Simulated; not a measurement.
# P2Co2Nb8, r2SCAN: a self-consistent calculation at fixed positions

Program: an electronic-structure code (development build), plane waves with its own PAW datasets. The cell is a slab in vacuum. It was generated, and needn't be a real material.

## Input

Lengths are in Å, energies in eV and positions fractional. Keys for the starting density, mixing and convergence are left out.

```yaml
crystal:
  lattice:
    - [5.92552, 0.0, 0.0]
    - [0.226628, 6.114515, 0.0]
    - [0.0, 0.0, 15.59364]
  atoms:
    - { symbol: P, position: [0.50686, 0.50818, 0.039662] }
    - { symbol: P, position: [0.498043, 0.529036, 0.205594] }
    - { symbol: Co, position: [0.998193, 0.004795, 0.043373] }
    - { symbol: Co, position: [0.001944, 0.029581, 0.206979] }
    - { symbol: Nb, position: [0.155673, 0.70914, 0.288539] }
    - { symbol: Nb, position: [0.324521, 0.209131, 0.288496] }
    - { symbol: Nb, position: [0.836822, 0.383048, 0.290018] }
    - { symbol: Nb, position: [0.660609, 0.881926, 0.287337] }
    - { symbol: Nb, position: [0.155031, 0.347819, 0.126628] }
    - { symbol: Nb, position: [0.331801, 0.861355, 0.121072] }
    - { symbol: Nb, position: [0.825107, 0.674929, 0.122818] }
    - { symbol: Nb, position: [0.653339, 0.182348, 0.122747] }
kpoints:
  mp_grid: { grid: [3, 3, 1], shift: [0.5, 0.0, 0.0] }
magnetization:
  spin_polarized: false
scf:
  occupations: { method: fermi_dirac }
  lower_state_search: "off"
hamiltonian:
  pseudopotentials: { kind: paw }
  xc: r2scan
basis:
  ecutwfc: 500
```

## Result

- Free energy: -48283.4079 eV per cell, -4023.6173 eV per atom (its zero depends on the PAW datasets)
- Energy extrapolated to zero smearing: -48283.1611 eV per cell
- Valence electrons: 148
- k-points at the start of the run: 5
- Spin: not polarised

Electrons near each atom are the smooth valence density's integral over a sphere (radii in Å: P 1.39, Co 1.39, Nb 1.40). The spheres may overlap, only waves up to 11 Å⁻¹ are summed, and the values aren't ionic charges.

| Atom | Electrons |
|---|---|
| P 1 | 4.61 |
| P 2 | 5.14 |
| Co 3 | 16.63 |
| Co 4 | 17.26 |
| Nb 5 | 11.23 |
| Nb 6 | 11.27 |
| Nb 7 | 11.21 |
| Nb 8 | 11.20 |
| Nb 9 | 11.38 |
| Nb 10 | 11.38 |
| Nb 11 | 11.39 |
| Nb 12 | 11.38 |

Long-wave Fourier components of the smooth valence density, as its integral over the cell times exp(-iG·r), in electrons:

| h k l | d, Å | Re | Im |
|---|---|---|---|
| 0 0 1 | 15.594 | 50.6 | -111 |
| 0 0 2 | 7.797 | -40.2 | -46.1 |
| 0 1 0 | 6.114 | 23.5 | -3.20 |
| 1 0 0 | 5.921 | 24.0 | 0.03 |
| 0 1 1 | 5.692 | 11.9 | -15.6 |
| 0 1 -1 | 5.692 | 17.6 | 13.4 |
| 1 0 1 | 5.536 | 13.1 | -14.9 |
| 1 0 -1 | 5.536 | 13.8 | 15.9 |
| 0 0 3 | 5.198 | -2.05 | 0.41 |
| 0 1 2 | 4.811 | -1.61 | -10.6 |
| 0 1 -2 | 4.811 | 2.03 | 14.6 |
| 1 0 2 | 4.716 | -1.18 | -10.3 |
| 1 0 -2 | 4.716 | -1.70 | 12.0 |
| 1 1 0 | 4.335 | 14.0 | -2.25 |

This state isn't known to be the ground state.
